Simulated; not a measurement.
# ClLuO4Bi2, a composed functional: a self-consistent calculation at fixed positions

Program: an electronic-structure code (development build), plane waves with its own PAW datasets. The cell is strained, with displaced atoms. It was generated, and needn't be a real material.

## Input

Lengths are in Å, energies in eV and positions fractional. Keys for the starting density, mixing and convergence are left out.

```yaml
crystal:
  lattice:
    - [3.855453, -0.018968, -0.012368]
    - [-0.018968, 3.867086, -0.002492]
    - [-0.028648, -0.005773, 8.997345]
  atoms:
    - { symbol: Cl, position: [0.993335, 0.997974, 0.501451] }
    - { symbol: Lu, position: [0.049278, 0.017454, 0.002304] }
    - { symbol: O, position: [0.504386, 0.967135, 0.868845] }
    - { symbol: O, position: [0.992122, 0.490137, 0.866571] }
    - { symbol: O, position: [0.52358, 0.008517, 0.183334] }
    - { symbol: O, position: [0.984864, 0.467725, 0.155591] }
    - { symbol: Bi, position: [0.512265, 0.482683, 0.721875] }
    - { symbol: Bi, position: [0.565069, 0.545202, 0.267581] }
kpoints:
  mp_grid: { grid: [5, 5, 2], shift: [0.5, 0.5, 0.0] }
magnetization:
  spin_polarized: false
scf:
  occupations: { method: fermi_dirac }
  lower_state_search: "off"
hamiltonian:
  pseudopotentials: { kind: paw }
  xc: { exchange: { pbe: 0.4, b88: 0.6 }, correlation: pbe }
basis:
  ecutwfc: 420
```

## Result

- Free energy: -42958.4701 eV per cell, -5369.8088 eV per atom (its zero depends on the PAW datasets)
- Energy extrapolated to zero smearing: -42958.4701 eV per cell
- Valence electrons: 86
- k-points at the start of the run: 26
- Spin: not polarised

Electrons near each atom are the smooth valence density's integral over a sphere (radii in Å: Cl 1.28, Lu 1.40, O 0.95, Bi 1.40). The spheres may overlap, only waves up to 11 Å⁻¹ are summed, and the values aren't ionic charges.

| Atom | Electrons |
|---|---|
| Cl 1 | 6.18 |
| Lu 2 | 23.01 |
| O 3 | 5.68 |
| O 4 | 5.68 |
| O 5 | 5.79 |
| O 6 | 5.80 |
| Bi 7 | 12.60 |
| Bi 8 | 13.20 |

Long-wave Fourier components of the smooth valence density, as its integral over the cell times exp(-iG·r), in electrons:

| h k l | d, Å | Re | Im |
|---|---|---|---|
| 0 0 1 | 8.997 | 26.7 | -2.03 |
| 0 0 2 | 4.499 | -1.38 | -0.23 |
| 0 1 0 | 3.867 | 5.03 | -1.00 |
| 1 0 0 | 3.855 | 4.62 | 0.49 |
| 0 1 -1 | 3.554 | 14.4 | -1.35 |
| 1 0 -1 | 3.552 | 13.3 | -5.24 |
| 0 1 1 | 3.551 | 18.2 | -3.41 |
| 1 0 1 | 3.535 | 20.5 | -5.91 |
| 0 0 3 | 2.999 | 4.27 | 5.97 |
| 1 0 -2 | 2.937 | 34.9 | -8.71 |
| 0 1 -2 | 2.934 | 35.9 | -3.68 |
| 0 1 2 | 2.930 | 30.9 | -1.57 |
| 1 0 2 | 2.918 | 34.6 | -9.46 |
| 1 -1 0 | 2.744 | 16.1 | -3.42 |

This state isn't known to be the ground state.
